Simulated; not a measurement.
# In9Cs3, r2SCAN: a self-consistent calculation at fixed positions

Program: an electronic-structure code (development build), plane waves with its own PAW datasets. The cell is strained, with displaced atoms. It was generated, and needn't be a real material.

## Input

Lengths are in Å, energies in eV and positions fractional. Keys for the starting density, mixing and convergence are left out.

```yaml
crystal:
  lattice:
    - [0.007772, 6.82667, 0.042677]
    - [6.830308, 0.007772, -0.054978]
    - [3.484585, 3.366341, -8.324939]
  atoms:
    - { symbol: In, position: [0.620372, 0.316455, 0.774056] }
    - { symbol: In, position: [0.692923, 0.393471, 0.227029] }
    - { symbol: In, position: [0.604016, 0.921998, 0.780497] }
    - { symbol: In, position: [0.091776, 0.395505, 0.21598] }
    - { symbol: In, position: [0.503822, 0.511499, 0.997965] }
    - { symbol: In, position: [0.772832, 0.577677, 0.442397] }
    - { symbol: In, position: [0.431283, 0.226085, 0.548073] }
    - { symbol: In, position: [0.776861, 0.975145, 0.44448] }
    - { symbol: In, position: [0.013843, 0.214779, 0.556905] }
    - { symbol: Cs, position: [0.132086, 0.630423, 0.746552] }
    - { symbol: Cs, position: [0.374582, 0.87668, 0.256267] }
    - { symbol: Cs, position: [0.992182, 0.99217, 0.998297] }
kpoints:
  mp_grid: { grid: [3, 3, 2], shift: [0.0, 0.0, 0.0] }
magnetization:
  spin_polarized: false
scf:
  occupations: { method: gaussian, width: 0.0119 }
  lower_state_search: "off"
hamiltonian:
  pseudopotentials: { kind: paw }
  xc: r2scan
basis:
  ecutwfc: 500
```

## Result

- Free energy: -67566.7889 eV per cell, -5630.5657 eV per atom (its zero depends on the PAW datasets)
- Energy extrapolated to zero smearing: -67566.7889 eV per cell
- Valence electrons: 144
- k-points at the start of the run: 10
- Spin: not polarised

Electrons near each atom are the smooth valence density's integral over a sphere (radii in Å: In 1.40, Cs 1.40). The spheres may overlap, only waves up to 11 Å⁻¹ are summed, and the values aren't ionic charges.

| Atom | Electrons |
|---|---|
| In 1 | 11.57 |
| In 2 | 11.60 |
| In 3 | 11.60 |
| In 4 | 11.56 |
| In 5 | 11.57 |
| In 6 | 11.56 |
| In 7 | 11.54 |
| In 8 | 11.53 |
| In 9 | 11.52 |
| Cs 10 | 6.69 |
| Cs 11 | 6.69 |
| Cs 12 | 6.70 |

Long-wave Fourier components of the smooth valence density, as its integral over the cell times exp(-iG·r), in electrons:

| h k l | d, Å | Re | Im |
|---|---|---|---|
| 0 0 1 | 8.318 | -17.6 | -0.30 |
| 0 1 1 | 6.354 | -11.0 | 26.7 |
| 1 0 0 | 6.343 | -12.0 | 26.6 |
| 1 0 1 | 6.288 | -10.4 | -25.3 |
| 0 1 0 | 6.283 | -11.5 | -23.3 |
| 1 1 1 | 4.834 | 2.94 | 1.39 |
| 1 -1 0 | 4.822 | 3.28 | 0.03 |
| 0 1 2 | 4.339 | -10.1 | 4.80 |
| 1 0 -1 | 4.330 | -9.29 | 2.44 |
| 1 0 2 | 4.278 | -11.6 | -4.96 |
| 0 1 -1 | 4.272 | -11.5 | -3.12 |
| 1 -1 -1 | 4.208 | 1.61 | 2.76 |
| 1 1 2 | 4.184 | 2.01 | 0.52 |
| 1 1 0 | 4.175 | 3.08 | -0.56 |

This state isn't known to be the ground state.
